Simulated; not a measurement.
# CrRb2F6, r2SCANh: a self-consistent calculation at fixed positions

Program: an electronic-structure code (development build), plane waves with its own PAW datasets. The cell is strained, with displaced atoms. It was generated, and needn't be a real material.

## Input

Lengths are in Å, energies in eV and positions fractional. Keys for the starting density, mixing and convergence are left out.

```yaml
crystal:
  lattice:
    - [-0.012037, 4.004052, 4.009286]
    - [4.353129, -0.039892, 4.037141]
    - [4.318266, 3.997044, -0.00503]
  atoms:
    - { symbol: Cr, position: [0.001765, 0.990612, 0.026601] }
    - { symbol: Rb, position: [0.249047, 0.241726, 0.265641] }
    - { symbol: Rb, position: [0.729856, 0.764607, 0.767769] }
    - { symbol: F, position: [0.824426, 0.169948, 0.201064] }
    - { symbol: F, position: [0.220598, 0.780953, 0.18812] }
    - { symbol: F, position: [0.201549, 0.778519, 0.795992] }
    - { symbol: F, position: [0.777187, 0.202386, 0.821888] }
    - { symbol: F, position: [0.181138, 0.220571, 0.781792] }
    - { symbol: F, position: [0.778338, 0.78943, 0.220475] }
kpoints:
  mp_grid: { grid: [2, 2, 2], shift: [0, 0, 0] }
magnetization:
  spin_polarized: false
scf:
  occupations: { method: fermi_dirac }
hamiltonian:
  pseudopotentials: { kind: paw }
  xc: r2scanh
basis:
  ecutwfc: 500
```

## Result

The hybrid ran on the mesh above. Its free energy and density were then corrected to a 4×4×4 mesh, by adding the change that an r2SCAN run showed between the two meshes.

- Free energy: -14799.4612 eV per cell, -1644.3846 eV per atom (its zero depends on the PAW datasets)
- Valence electrons: 74
- k-points at the start of the run: 8
- Spin: not polarised

Electrons near each atom are the smooth valence density's integral over a sphere (radii in Å: Cr 1.40, Rb 1.40, F 0.96). The spheres may overlap, only waves up to 11 Å⁻¹ are summed, and the values aren't ionic charges.

| Atom | Electrons |
|---|---|
| Cr 1 | 18.96 |
| Rb 2 | 7.47 |
| Rb 3 | 7.47 |
| F 4 | 7.03 |
| F 5 | 6.95 |
| F 6 | 6.78 |
| F 7 | 6.84 |
| F 8 | 6.87 |
| F 9 | 6.85 |

Long-wave Fourier components of the smooth valence density, as the integral over the cell of the density times exp(-iG·r), in electrons:

| h k l | d, Å | Re | Im |
|---|---|---|---|
| 0 1 0 | 4.798 | 22.4 | 1.47 |
| 1 0 0 | 4.754 | 21.5 | -0.07 |
| 0 0 1 | 4.747 | 22.7 | -1.80 |
| 1 1 1 | 4.736 | 22.7 | -0.27 |
| 0 1 1 | 4.341 | 14.1 | -1.65 |
| 1 1 0 | 4.026 | 13.3 | 0.69 |
| 1 0 1 | 4.020 | 13.8 | -0.60 |
| 1 -1 0 | 2.966 | 10.2 | 4.23 |
| 1 2 1 | 2.960 | 9.80 | -3.10 |
| 1 0 -1 | 2.944 | 9.49 | 2.66 |
| 1 1 2 | 2.933 | 10.4 | -3.85 |
| 0 1 -1 | 2.856 | 8.86 | 3.83 |
| 2 1 1 | 2.833 | 9.46 | -3.17 |
| 0 2 1 | 2.594 | 2.44 | -3.18 |

This state isn't known to be the ground state. Spin polarisation was switched off, and a magnetic state may lie much lower.
